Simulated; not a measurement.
# CsCdBr3, PBE: a self-consistent calculation at fixed positions

Program: an electronic-structure code (development build), plane waves with its own PAW datasets. The cell is a known structure type with other elements put in, then strained and with its atoms displaced. It was generated, and needn't be a real material.

## Input

Lengths are in Å, energies in eV and positions fractional. Keys for the starting density, mixing and convergence are left out.

```yaml
crystal:
  lattice:
    - [5.320319, 0.024966, 0.032128]
    - [0.024966, 5.339316, 0.019745]
    - [0.032128, 0.019745, 5.244693]
  atoms:
    - { symbol: Cs, position: [0.005471, 0.028248, 0.025023] }
    - { symbol: Cd, position: [0.542973, 0.465337, 0.460641] }
    - { symbol: Br, position: [0.009126, 0.492289, 0.54833] }
    - { symbol: Br, position: [0.510862, 0.983781, 0.522115] }
    - { symbol: Br, position: [0.490245, 0.489678, 0.042888] }
kpoints:
  mp_grid: { grid: [4, 4, 4], shift: [0.0, 0.5, 0.0] }
magnetization:
  spin_polarized: false
scf:
  occupations: { method: fermi_dirac }
  lower_state_search: "off"
hamiltonian:
  pseudopotentials: { kind: paw }
  xc: pbe
basis:
  ecutwfc: 420
```

## Result

- Free energy: -22279.6699 eV per cell, -4455.9340 eV per atom (its zero depends on the PAW datasets)
- Energy extrapolated to zero smearing: -22279.6698 eV per cell
- Valence electrons: 50
- k-points at the start of the run: 32
- Spin: not polarised

Electrons near each atom are the smooth valence density's integral over a sphere (radii in Å: Cs 1.40, Cd 1.40, Br 1.40). The spheres may overlap, only waves up to 11 Å⁻¹ are summed, and the values aren't ionic charges.

| Atom | Electrons |
|---|---|
| Cs 1 | 6.69 |
| Cd 2 | 18.97 |
| Br 3 | 6.17 |
| Br 4 | 6.16 |
| Br 5 | 6.35 |

Long-wave Fourier components of the smooth valence density, as its integral over the cell times exp(-iG·r), in electrons:

| h k l | d, Å | Re | Im |
|---|---|---|---|
| 0 1 0 | 5.339 | -16.1 | -4.87 |
| 1 0 0 | 5.320 | -15.8 | 4.12 |
| 0 0 1 | 5.244 | -15.9 | -4.25 |
| 1 1 0 | 3.786 | 15.3 | -1.32 |
| 1 0 1 | 3.757 | 15.6 | 0.30 |
| 0 1 1 | 3.755 | 13.5 | 5.40 |
| 1 -1 0 | 3.751 | 13.7 | -5.43 |
| 0 1 -1 | 3.728 | 15.5 | -1.47 |
| 1 0 -1 | 3.712 | 13.7 | -9.00 |
| 1 1 1 | 3.090 | -1.49 | -5.53 |
| 1 -1 1 | 3.056 | -1.62 | 0.26 |
| 1 1 -1 | 3.050 | -1.37 | 6.41 |
| 1 -1 -1 | 3.046 | 1.63 | 11.3 |
| 0 2 0 | 2.670 | 19.9 | 5.41 |

This state isn't known to be the ground state.
